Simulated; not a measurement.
# Si17C18, PBE: a self-consistent calculation at fixed positions

Program: an electronic-structure code (development build), plane waves with its own PAW datasets. The cell is a crystal's, with a point defect. It was generated, and needn't be a real material.

## Input

Lengths are in Å, energies in eV and positions fractional. Keys for the starting density, mixing and convergence are left out.

```yaml
crystal:
  lattice:
    - [9.21733617, 0.0, 0.0]
    - [-4.60866808, 7.98244728, 0.0]
    - [0.0, 0.0, 4.9619993]
  atoms:
    - { symbol: Si, position: [0.111111111, 0.222222222, 0.0] }
    - { symbol: Si, position: [0.111111111, 0.555555556, 0.0] }
    - { symbol: Si, position: [0.444444444, 0.888888889, 0.0] }
    - { symbol: Si, position: [0.444444444, 0.222222222, 0.0] }
    - { symbol: Si, position: [0.444444444, 0.555555556, 0.0] }
    - { symbol: Si, position: [0.777777778, 0.888888889, 0.0] }
    - { symbol: Si, position: [0.777777778, 0.222222222, 0.0] }
    - { symbol: Si, position: [0.777777778, 0.555555556, 0.0] }
    - { symbol: Si, position: [0.222222222, 0.777777778, 0.5] }
    - { symbol: Si, position: [0.222222222, 0.111111111, 0.5] }
    - { symbol: Si, position: [0.222222222, 0.444444444, 0.5] }
    - { symbol: Si, position: [0.555555556, 0.777777778, 0.5] }
    - { symbol: Si, position: [0.555555556, 0.111111111, 0.5] }
    - { symbol: Si, position: [0.555555556, 0.444444444, 0.5] }
    - { symbol: Si, position: [0.888888889, 0.777777778, 0.5] }
    - { symbol: Si, position: [0.888888889, 0.111111111, 0.5] }
    - { symbol: Si, position: [0.888888889, 0.444444444, 0.5] }
    - { symbol: C, position: [0.111111111, 0.888888889, 0.379], spin: 0.5 }
    - { symbol: C, position: [0.111111111, 0.222222222, 0.379] }
    - { symbol: C, position: [0.111111111, 0.555555556, 0.379] }
    - { symbol: C, position: [0.444444444, 0.888888889, 0.379] }
    - { symbol: C, position: [0.444444444, 0.222222222, 0.379] }
    - { symbol: C, position: [0.444444444, 0.555555556, 0.379] }
    - { symbol: C, position: [0.777777778, 0.888888889, 0.379] }
    - { symbol: C, position: [0.777777778, 0.222222222, 0.379] }
    - { symbol: C, position: [0.777777778, 0.555555556, 0.379] }
    - { symbol: C, position: [0.222222222, 0.777777778, 0.879], spin: 0.5 }
    - { symbol: C, position: [0.222222222, 0.111111111, 0.879], spin: 0.5 }
    - { symbol: C, position: [0.222222222, 0.444444444, 0.879] }
    - { symbol: C, position: [0.555555556, 0.777777778, 0.879] }
    - { symbol: C, position: [0.555555556, 0.111111111, 0.879] }
    - { symbol: C, position: [0.555555556, 0.444444444, 0.879] }
    - { symbol: C, position: [0.888888889, 0.777777778, 0.879], spin: 0.5 }
    - { symbol: C, position: [0.888888889, 0.111111111, 0.879] }
    - { symbol: C, position: [0.888888889, 0.444444444, 0.879] }
kpoints:
  mp_grid: { grid: [3, 3, 4], shift: [0.0, 0.0, 0.5] }
magnetization:
  spin_polarized: true
scf:
  occupations: { method: fermi_dirac }
hamiltonian:
  pseudopotentials: { kind: paw }
  xc: pbe
basis:
  ecutwfc: 420
```

## Result

- Free energy: -15324.5731 eV per cell, -437.8449 eV per atom (its zero depends on the PAW datasets)
- Energy extrapolated to zero smearing: -15324.4938 eV per cell
- Valence electrons: 140
- k-points at the start of the run: 8
- Spin: collinear
- Total spin moment of the cell: about 0.2 μB

Electrons near each atom are the smooth valence density's integral over a sphere (radii in Å: Si 1.40, C 1.06). The spheres may overlap, only waves up to 11 Å⁻¹ are summed, and the values aren't ionic charges. The spin moments are the program's own, from other spheres that don't overlap.

| Atom | Electrons | Spin moment, μB |
|---|---|---|
| Si 1 | 4.59 | 0.00 |
| Si 2 | 4.59 | 0.00 |
| Si 3 | 4.59 | 0.00 |
| Si 4 | 4.59 | 0.00 |
| Si 5 | 4.61 | 0.00 |
| Si 6 | 4.59 | 0.00 |
| Si 7 | 4.61 | 0.00 |
| Si 8 | 4.59 | 0.00 |
| Si 9 | 4.58 | 0.00 |
| Si 10 | 4.58 | 0.00 |
| Si 11 | 4.61 | 0.00 |
| Si 12 | 4.61 | 0.00 |
| Si 13 | 4.60 | 0.00 |
| Si 14 | 4.61 | 0.00 |
| Si 15 | 4.58 | 0.00 |
| Si 16 | 4.60 | 0.00 |
| Si 17 | 4.60 | 0.00 |
| C 18 | 3.92 | 0.19 |
| C 19 | 4.29 | 0.00 |
| C 20 | 4.29 | 0.00 |
| C 21 | 4.29 | 0.00 |
| C 22 | 4.29 | 0.00 |
| C 23 | 4.30 | 0.00 |
| C 24 | 4.29 | 0.00 |
| C 25 | 4.30 | 0.00 |
| C 26 | 4.29 | 0.00 |
| C 27 | 3.94 | -0.02 |
| C 28 | 3.94 | -0.02 |
| C 29 | 4.28 | -0.01 |
| C 30 | 4.28 | -0.01 |
| C 31 | 4.30 | 0.00 |
| C 32 | 4.28 | -0.01 |
| C 33 | 3.94 | -0.02 |
| C 34 | 4.30 | 0.00 |
| C 35 | 4.30 | 0.00 |

Long-wave Fourier components of the smooth valence density, as its integral over the cell times exp(-iG·r), in electrons:

| h k l | d, Å | Re | Im |
|---|---|---|---|
| 0 1 0 | 7.982 | -2.51 | -2.13 |
| 1 0 0 | 7.982 | -2.51 | 2.13 |
| 1 -1 0 | 7.982 | -0.60 | 3.24 |
| 0 0 1 | 4.962 | -2.47 | -0.06 |
| 1 1 0 | 4.609 | -2.29 | 0.00 |
| 2 -1 0 | 4.609 | 1.15 | 1.99 |
| 1 -2 0 | 4.609 | 1.15 | 1.99 |
| 0 1 1 | 4.214 | -1.48 | -1.29 |
| 0 1 -1 | 4.214 | -1.52 | -1.31 |
| 1 0 1 | 4.214 | -1.52 | 1.31 |
| 1 0 -1 | 4.214 | -1.48 | 1.29 |
| 1 -1 1 | 4.214 | -0.38 | 1.92 |
| 1 -1 -1 | 4.214 | -0.38 | 1.97 |
| 0 2 0 | 3.991 | -0.26 | -1.94 |

This state isn't known to be the ground state.
